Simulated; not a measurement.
# Pb4O3H2I2, r2SCAN: a self-consistent calculation at fixed positions

Program: an electronic-structure code (development build), plane waves with its own PAW datasets. The cell is a crystal's, with a point defect. It was generated, and needn't be a real material.

## Input

Lengths are in Å, energies in eV and positions fractional. Keys for the starting density, mixing and convergence are left out.

```yaml
crystal:
  lattice:
    - [-0.011118, 4.150462, 0.014335]
    - [6.954447, -2.093833, -0.009969]
    - [3.427996, -0.040544, -9.116088]
  atoms:
    - { symbol: Pb, position: [0.664223, 0.30906, 0.456958] }
    - { symbol: Pb, position: [0.339464, 0.697191, 0.549811] }
    - { symbol: Pb, position: [0.666453, 0.336395, 0.85297] }
    - { symbol: Pb, position: [0.353754, 0.672333, 0.143332] }
    - { symbol: O, position: [0.242627, 0.493048, 0.399929] }
    - { symbol: O, position: [0.733785, 0.474925, 0.177411] }
    - { symbol: O, position: [0.247301, 0.516471, 0.831055] }
    - { symbol: H, position: [0.683374, 0.379406, 0.113784] }
    - { symbol: H, position: [0.30968, 0.609555, 0.885317] }
    - { symbol: I, position: [0.483832, 0.982878, 0.760341] }
    - { symbol: I, position: [0.505838, 0.014097, 0.22051] }
kpoints:
  mp_grid: { grid: [5, 3, 2], shift: [0.5, 0.0, 0.5] }
magnetization:
  spin_polarized: false
scf:
  occupations: { method: fermi_dirac }
  lower_state_search: "off"
hamiltonian:
  pseudopotentials: { kind: paw }
  xc: r2scan
total_charge: -1
basis:
  ecutwfc: 500
```

## Result

- Free energy: -64467.8213 eV per cell, -5860.7110 eV per atom (its zero depends on the PAW datasets)
- Energy extrapolated to zero smearing: -64467.7647 eV per cell
- Valence electrons: 111
- k-points at the start of the run: 15
- Spin: not polarised

Electrons near each atom are the smooth valence density's integral over a sphere (radii in Å: Pb 1.40, O 0.95, H 0.66, I 1.40). The spheres may overlap, only waves up to 11 Å⁻¹ are summed, and the values aren't ionic charges.

| Atom | Electrons |
|---|---|
| Pb 1 | 11.93 |
| Pb 2 | 11.95 |
| Pb 3 | 11.99 |
| Pb 4 | 12.01 |
| O 5 | 5.62 |
| O 6 | 5.77 |
| O 7 | 5.85 |
| H 8 | 0.87 |
| H 9 | 1.07 |
| I 10 | 15.22 |
| I 11 | 15.24 |

Long-wave Fourier components of the smooth valence density, as its integral over the cell times exp(-iG·r), in electrons:

| h k l | d, Å | Re | Im |
|---|---|---|---|
| 0 0 1 | 9.114 | -2.95 | -2.57 |
| 0 1 0 | 6.503 | -8.38 | 0.19 |
| 0 1 1 | 6.483 | 7.63 | 3.23 |
| 0 1 -1 | 4.585 | -1.41 | -2.67 |
| 0 1 2 | 4.564 | 0.90 | -8.93 |
| 0 0 2 | 4.557 | -17.7 | 1.37 |
| 1 -1 0 | 3.957 | -46.3 | 4.69 |
| 1 0 0 | 3.951 | -45.7 | -5.16 |
| 1 -1 -1 | 3.791 | 0.59 | -2.17 |
| 1 0 1 | 3.766 | -0.06 | 4.51 |
| 1 0 -1 | 3.499 | -1.73 | 2.99 |
| 1 -1 1 | 3.488 | 3.03 | -4.44 |
| 0 2 1 | 3.474 | 0.90 | -3.33 |
| 0 2 0 | 3.252 | 14.7 | 2.32 |

This state isn't known to be the ground state.
